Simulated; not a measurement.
# Ba3In2Cl2O5, r2SCAN with spin-orbit coupling: a self-consistent calculation at fixed positions

Program: an electronic-structure code (development build), plane waves with its own PAW datasets. The cell matches entry 2002522 of the Crystallography Open Database, at 1.011 times its volume per atom.

## Input

Lengths are in Å, energies in eV and positions fractional. Keys for the starting density, mixing and convergence are left out.

```yaml
crystal:
  lattice:
    - [0.0, 4.250814, 0.0]
    - [4.250814, 0.0, 0.0]
    - [2.125407, 2.125407, -12.508385]
  atoms:
    - { symbol: Ba, position: [0.5, 0.5, 0.0] }
    - { symbol: Ba, position: [0.3386, 0.3386, 0.3228] }
    - { symbol: Ba, position: [0.6614, 0.6614, 0.6772] }
    - { symbol: In, position: [0.0822, 0.0822, 0.8356] }
    - { symbol: In, position: [0.9178, 0.9178, 0.1644] }
    - { symbol: Cl, position: [0.2053, 0.2053, 0.5894] }
    - { symbol: Cl, position: [0.7947, 0.7947, 0.4106] }
    - { symbol: O, position: [0.594, 0.094, 0.812] }
    - { symbol: O, position: [0.094, 0.594, 0.812] }
    - { symbol: O, position: [0.406, 0.906, 0.188] }
    - { symbol: O, position: [0.906, 0.406, 0.188] }
    - { symbol: O, position: [0.0, 0.0, 0.0] }
kpoints:
  mp_grid: { grid: [4, 4, 2], shift: [0.0, 0.0, 0.5] }
magnetization:
  noncollinear: true
  spin_orbit: true
scf:
  occupations: { method: fermi_dirac, width: 0.012 }
hamiltonian:
  pseudopotentials: { kind: paw_fr }
  xc: r2scan
basis:
  ecutwfc: 500
```

## Result

- Free energy: -34083.8155 eV per cell, -2840.3180 eV per atom (its zero depends on the PAW datasets)
- Energy extrapolated to zero smearing: -34083.8155 eV per cell
- Valence electrons: 100
- k-points at the start of the run: 10
- Spin: spinor wavefunctions, with every site's spin moment under 0.01 μB

Electrons near each atom are the smooth valence density's integral over a sphere (radii in Å: Ba 1.40, In 1.40, Cl 1.28, O 0.95). The spheres may overlap, only waves up to 11 Å⁻¹ are summed, and the values aren't ionic charges.

| Atom | Electrons |
|---|---|
| Ba 1 | 7.30 |
| Ba 2 | 7.39 |
| Ba 3 | 7.39 |
| In 4 | 11.67 |
| In 5 | 11.67 |
| Cl 6 | 6.27 |
| Cl 7 | 6.27 |
| O 8 | 5.69 |
| O 9 | 5.69 |
| O 10 | 5.69 |
| O 11 | 5.69 |
| O 12 | 5.73 |

Long-wave Fourier components of the smooth valence density, as its integral over the cell times exp(-iG·r), in electrons:

| h k l | d, Å | Re | Im |
|---|---|---|---|
| 0 0 1 | 12.508 | 17.4 | 0.00 |
| 0 0 2 | 6.254 | -17.6 | 0.00 |
| 0 1 0 | 4.191 | 13.2 | 0.00 |
| 0 1 1 | 4.191 | 13.2 | 0.00 |
| 1 0 0 | 4.191 | 13.2 | 0.00 |
| 1 0 1 | 4.191 | 13.2 | 0.00 |
| 0 0 3 | 4.170 | -15.8 | 0.00 |
| 0 1 2 | 3.787 | 3.58 | 0.00 |
| 0 1 -1 | 3.787 | 3.58 | 0.00 |
| 1 0 2 | 3.787 | 3.58 | 0.00 |
| 1 0 -1 | 3.787 | 3.58 | 0.00 |
| 0 1 3 | 3.240 | -7.54 | 0.00 |
| 0 1 -2 | 3.240 | -7.54 | 0.00 |
| 1 0 3 | 3.240 | -7.54 | 0.00 |

This state isn't known to be the ground state.
